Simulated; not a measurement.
# Mn4Co4Si4, a composed functional: a self-consistent calculation at fixed positions

Program: an electronic-structure code (development build), plane waves with its own PAW datasets. The cell is a known structure type with other elements put in, at an estimated volume. It was generated, and needn't be a real material.

## Input

Lengths are in Å, energies in eV and positions fractional. Keys for the starting density, mixing and convergence are left out.

```yaml
crystal:
  lattice:
    - [5.982811, 0.0, 0.0]
    - [0.0, 3.614046, 0.0]
    - [0.0, 0.0, 6.889639]
  atoms:
    - { symbol: Mn, position: [0.025, 0.25, 0.82161] }
    - { symbol: Mn, position: [0.475, 0.75, 0.32161] }
    - { symbol: Mn, position: [0.525, 0.25, 0.67839] }
    - { symbol: Mn, position: [0.975, 0.75, 0.17839] }
    - { symbol: Co, position: [0.14461, 0.25, 0.4399] }
    - { symbol: Co, position: [0.35539, 0.75, 0.9399] }
    - { symbol: Co, position: [0.64461, 0.25, 0.0601] }
    - { symbol: Co, position: [0.85539, 0.75, 0.5601] }
    - { symbol: Si, position: [0.2666, 0.25, 0.1243] }
    - { symbol: Si, position: [0.2334, 0.75, 0.6243] }
    - { symbol: Si, position: [0.7666, 0.25, 0.3757] }
    - { symbol: Si, position: [0.7334, 0.75, 0.8757] }
kpoints:
  mp_grid: { grid: [3, 5, 3], shift: [0.5, 0.0, 0.0] }
magnetization:
  spin_polarized: false
scf:
  occupations: { method: methfessel_paxton, width: 0.0925 }
  lower_state_search: "off"
hamiltonian:
  pseudopotentials: { kind: paw }
  xc: { exchange: r2scan, correlation: pbe }
basis:
  ecutwfc: 500
```

## Result

- Free energy: -38692.4621 eV per cell, -3224.3718 eV per atom (its zero depends on the PAW datasets)
- Energy extrapolated to zero smearing: -38692.4636 eV per cell
- Valence electrons: 144
- k-points at the start of the run: 12
- Spin: not polarised

Electrons near each atom are the smooth valence density's integral over a sphere (radii in Å: Mn 1.40, Co 1.39, Si 1.40). The spheres may overlap, only waves up to 11 Å⁻¹ are summed, and the values aren't ionic charges.

| Atom | Electrons |
|---|---|
| Mn 1 | 14.47 |
| Mn 2 | 14.47 |
| Mn 3 | 14.47 |
| Mn 4 | 14.47 |
| Co 5 | 17.21 |
| Co 6 | 17.21 |
| Co 7 | 17.21 |
| Co 8 | 17.21 |
| Si 9 | 3.99 |
| Si 10 | 3.99 |
| Si 11 | 3.99 |
| Si 12 | 3.99 |

Long-wave Fourier components of the smooth valence density, as its integral over the cell times exp(-iG·r), in electrons:

| h k l | d, Å | Re | Im |
|---|---|---|---|
| 1 0 1 | 4.517 | -12.8 | 0.00 |
| 1 0 -1 | 4.517 | -12.8 | 0.00 |
| 0 0 2 | 3.445 | 11.5 | 0.00 |
| 0 1 1 | 3.200 | 16.0 | 0.00 |
| 0 1 -1 | 3.200 | -16.0 | 0.00 |
| 2 0 0 | 2.991 | 23.0 | 0.00 |
| 1 0 2 | 2.985 | 28.2 | 0.00 |
| 1 0 -2 | 2.985 | -28.2 | 0.00 |
| 1 1 1 | 2.822 | 30.5 | 0.00 |
| 1 1 -1 | 2.822 | 30.5 | 0.00 |
| 1 -1 1 | 2.822 | -30.5 | 0.00 |
| 1 -1 -1 | 2.822 | -30.5 | 0.00 |
| 2 0 1 | 2.744 | -5.83 | 0.00 |
| 2 0 -1 | 2.744 | 5.83 | 0.00 |

This state isn't known to be the ground state.
